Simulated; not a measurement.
# PbCl4H, r2SCAN: a self-consistent calculation at fixed positions

Program: an electronic-structure code (development build), plane waves with its own PAW datasets. The cell is a crystal's, with a point defect. It was generated, and needn't be a real material.

## Input

Lengths are in Å, energies in eV and positions fractional. Keys for the starting density, mixing and convergence are left out.

```yaml
crystal:
  lattice:
    - [8.294291, 0.018524, -0.023617]
    - [0.035905, 8.463535, 0.120172]
    - [-0.023652, 0.052381, 4.05269]
  atoms:
    - { symbol: Pb, position: [0.009853, 0.007807, 0.011354] }
    - { symbol: Cl, position: [0.08117, 0.276702, 0.050958] }
    - { symbol: Cl, position: [0.732871, 0.063105, 0.062798] }
    - { symbol: H, position: [0.267955, 0.937139, 0.072237] }
    - { symbol: Cl, position: [0.013052, 0.00601, 0.604791] }
    - { symbol: Cl, position: [0.934997, 0.743836, 0.060696] }
kpoints:
  mp_grid: { grid: [2, 2, 5], shift: [0.0, 0.0, 0.5] }
magnetization:
  spin_polarized: false
scf:
  occupations: { method: fermi_dirac }
  lower_state_search: "off"
hamiltonian:
  pseudopotentials: { kind: paw }
  xc: r2scan
basis:
  ecutwfc: 500
```

## Result

- Free energy: -16256.8694 eV per cell, -2709.4782 eV per atom (its zero depends on the PAW datasets)
- Energy extrapolated to zero smearing: -16256.7780 eV per cell
- Valence electrons: 43
- k-points at the start of the run: 12
- Spin: not polarised

Electrons near each atom are the smooth valence density's integral over a sphere (radii in Å: Pb 1.40, Cl 1.28, H 0.66). The spheres may overlap, only waves up to 11 Å⁻¹ are summed, and the values aren't ionic charges.

| Atom | Electrons |
|---|---|
| Pb 1 | 13.62 |
| Cl 2 | 6.23 |
| Cl 3 | 6.24 |
| H 4 | 0.49 |
| Cl 5 | 7.88 |
| Cl 6 | 6.26 |

Long-wave Fourier components of the smooth valence density, as the integral over the cell of the density times exp(-iG·r), in electrons:

| h k l | d, Å | Re | Im |
|---|---|---|---|
| 0 1 0 | 8.461 | 24.2 | -2.94 |
| 1 0 0 | 8.294 | 29.5 | 3.66 |
| 1 1 0 | 5.943 | 12.7 | 3.66 |
| 1 -1 0 | 5.903 | 18.0 | 4.10 |
| 0 2 0 | 4.231 | 8.74 | -3.03 |
| 2 0 0 | 4.147 | 14.6 | -3.52 |
| 0 0 1 | 4.051 | 19.7 | -3.19 |
| 1 2 0 | 3.779 | 9.42 | 2.12 |
| 1 -2 0 | 3.759 | 0.61 | 2.00 |
| 2 1 0 | 3.734 | 0.47 | -0.45 |
| 2 -1 0 | 3.714 | 15.4 | -3.72 |
| 0 1 1 | 3.693 | 8.71 | -1.14 |
| 1 0 -1 | 3.653 | 10.7 | 3.11 |
| 1 0 1 | 3.628 | 13.6 | 2.27 |

This state isn't known to be the ground state.
